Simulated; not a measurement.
# Os4Ga2, PBE: a self-consistent calculation at fixed positions

Program: an electronic-structure code (development build), plane waves with its own PAW datasets. The cell is a known structure type with other elements put in, at an estimated volume. It was generated, and needn't be a real material.

## Input

Lengths are in Å, energies in eV and positions fractional. Keys for the starting density, mixing and convergence are left out.

```yaml
crystal:
  lattice:
    - [0.0, 3.53778, 3.53778]
    - [3.53778, 0.0, 3.53778]
    - [3.53778, 3.53778, 0.0]
  atoms:
    - { symbol: Os, position: [0.625, 0.625, 0.625] }
    - { symbol: Os, position: [0.125, 0.625, 0.625] }
    - { symbol: Os, position: [0.625, 0.625, 0.125] }
    - { symbol: Os, position: [0.625, 0.125, 0.625] }
    - { symbol: Ga, position: [0.0, 0.0, 0.0] }
    - { symbol: Ga, position: [0.25, 0.25, 0.25] }
kpoints:
  mp_grid: { grid: [5, 5, 5], shift: [0.0, 0.0, 0.0] }
magnetization:
  spin_polarized: false
scf:
  occupations: { method: fermi_dirac }
  lower_state_search: "off"
hamiltonian:
  pseudopotentials: { kind: paw }
  xc: pbe
basis:
  ecutwfc: 420
```

## Result

- Free energy: -53098.9852 eV per cell, -8849.8309 eV per atom (its zero depends on the PAW datasets)
- Energy extrapolated to zero smearing: -53098.8755 eV per cell
- Valence electrons: 90
- k-points at the start of the run: 10
- Spin: not polarised

Electrons near each atom are the smooth valence density's integral over a sphere (radii in Å: Os 1.40, Ga 1.40). The spheres may overlap, only waves up to 11 Å⁻¹ are summed, and the values aren't ionic charges.

| Atom | Electrons |
|---|---|
| Os 1 | 15.36 |
| Os 2 | 15.36 |
| Os 3 | 15.36 |
| Os 4 | 15.36 |
| Ga 5 | 12.06 |
| Ga 6 | 12.06 |

Long-wave Fourier components of the smooth valence density, as its integral over the cell times exp(-iG·r), in electrons:

| h k l | d, Å | Re | Im |
|---|---|---|---|
| 0 1 0 | 4.085 | -5.99 | 5.99 |
| 1 0 0 | 4.085 | -5.99 | 5.99 |
| 1 1 1 | 4.085 | -5.99 | -5.99 |
| 0 0 1 | 4.085 | -5.99 | 5.99 |
| 0 1 -1 | 2.502 | 16.2 | 0.00 |
| 1 0 -1 | 2.502 | 16.2 | 0.00 |
| 1 1 2 | 2.502 | 16.2 | 0.00 |
| 1 2 1 | 2.502 | 16.2 | 0.00 |
| 1 -1 0 | 2.502 | 16.2 | 0.00 |
| 2 1 1 | 2.502 | 16.2 | 0.00 |
| 1 2 2 | 2.133 | 15.3 | -15.3 |
| 2 1 2 | 2.133 | 15.3 | -15.3 |
| 0 1 2 | 2.133 | 15.3 | 15.3 |
| 0 2 1 | 2.133 | 15.3 | 15.3 |

This state isn't known to be the ground state.
